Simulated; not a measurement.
# K3GeO, a composed functional: a self-consistent calculation at fixed positions

Program: an electronic-structure code (development build), plane waves with its own PAW datasets. The cell is a known structure type with other elements put in, then strained and with its atoms displaced. It was generated, and needn't be a real material.

## Input

Lengths are in Å, energies in eV and positions fractional. Keys for the starting density, mixing and convergence are left out.

```yaml
crystal:
  lattice:
    - [5.101841, 0.011145, -0.004145]
    - [0.011145, 5.096961, 0.108752]
    - [-0.004145, 0.108752, 5.013067]
  atoms:
    - { symbol: K, position: [0.493464, 0.998419, 0.004528] }
    - { symbol: K, position: [0.999176, 0.50779, 0.996668] }
    - { symbol: K, position: [0.000351, 0.997666, 0.51238] }
    - { symbol: Ge, position: [0.503889, 0.492706, 0.503069] }
    - { symbol: O, position: [0.99812, 0.005406, 0.003951] }
kpoints:
  mp_grid: { grid: [4, 4, 4], shift: [0.5, 0.0, 0.0] }
magnetization:
  spin_polarized: false
scf:
  occupations: { method: fermi_dirac }
  lower_state_search: "off"
hamiltonian:
  pseudopotentials: { kind: paw }
  xc: { exchange: { rpbe: 0.14, slater: 0.86 }, correlation: vwn5 }
basis:
  ecutwfc: 420
```

## Result

- Free energy: -9307.5966 eV per cell, -1861.5193 eV per atom (its zero depends on the PAW datasets)
- Energy extrapolated to zero smearing: -9307.4794 eV per cell
- Valence electrons: 47
- k-points at the start of the run: 32
- Spin: not polarised

Electrons near each atom are the smooth valence density's integral over a sphere (radii in Å: K 1.40, Ge 1.40, O 0.95). The spheres may overlap, only waves up to 11 Å⁻¹ are summed, and the values aren't ionic charges.

| Atom | Electrons |
|---|---|
| K 1 | 7.91 |
| K 2 | 7.91 |
| K 3 | 7.93 |
| Ge 4 | 12.54 |
| O 5 | 5.53 |

Long-wave Fourier components of the smooth valence density, as its integral over the cell times exp(-iG·r), in electrons:

| h k l | d, Å | Re | Im |
|---|---|---|---|
| 1 0 0 | 5.102 | 0.77 | 0.10 |
| 0 1 0 | 5.093 | 0.80 | -0.24 |
| 0 0 1 | 5.010 | 0.79 | 0.57 |
| 0 1 1 | 3.651 | 9.95 | 0.40 |
| 1 1 0 | 3.612 | 9.94 | 0.14 |
| 1 -1 0 | 3.597 | 9.89 | -1.10 |
| 1 0 -1 | 3.578 | 9.91 | -0.79 |
| 1 0 1 | 3.571 | 9.88 | 0.01 |
| 0 1 -1 | 3.497 | 9.81 | 0.73 |
| 1 1 1 | 2.972 | -20.0 | 0.09 |
| 1 -1 -1 | 2.966 | -20.0 | 0.04 |
| 1 1 -1 | 2.890 | -19.6 | -0.88 |
| 1 -1 1 | 2.879 | -19.5 | 1.02 |
| 2 0 0 | 2.551 | 25.5 | 0.04 |

This state isn't known to be the ground state.
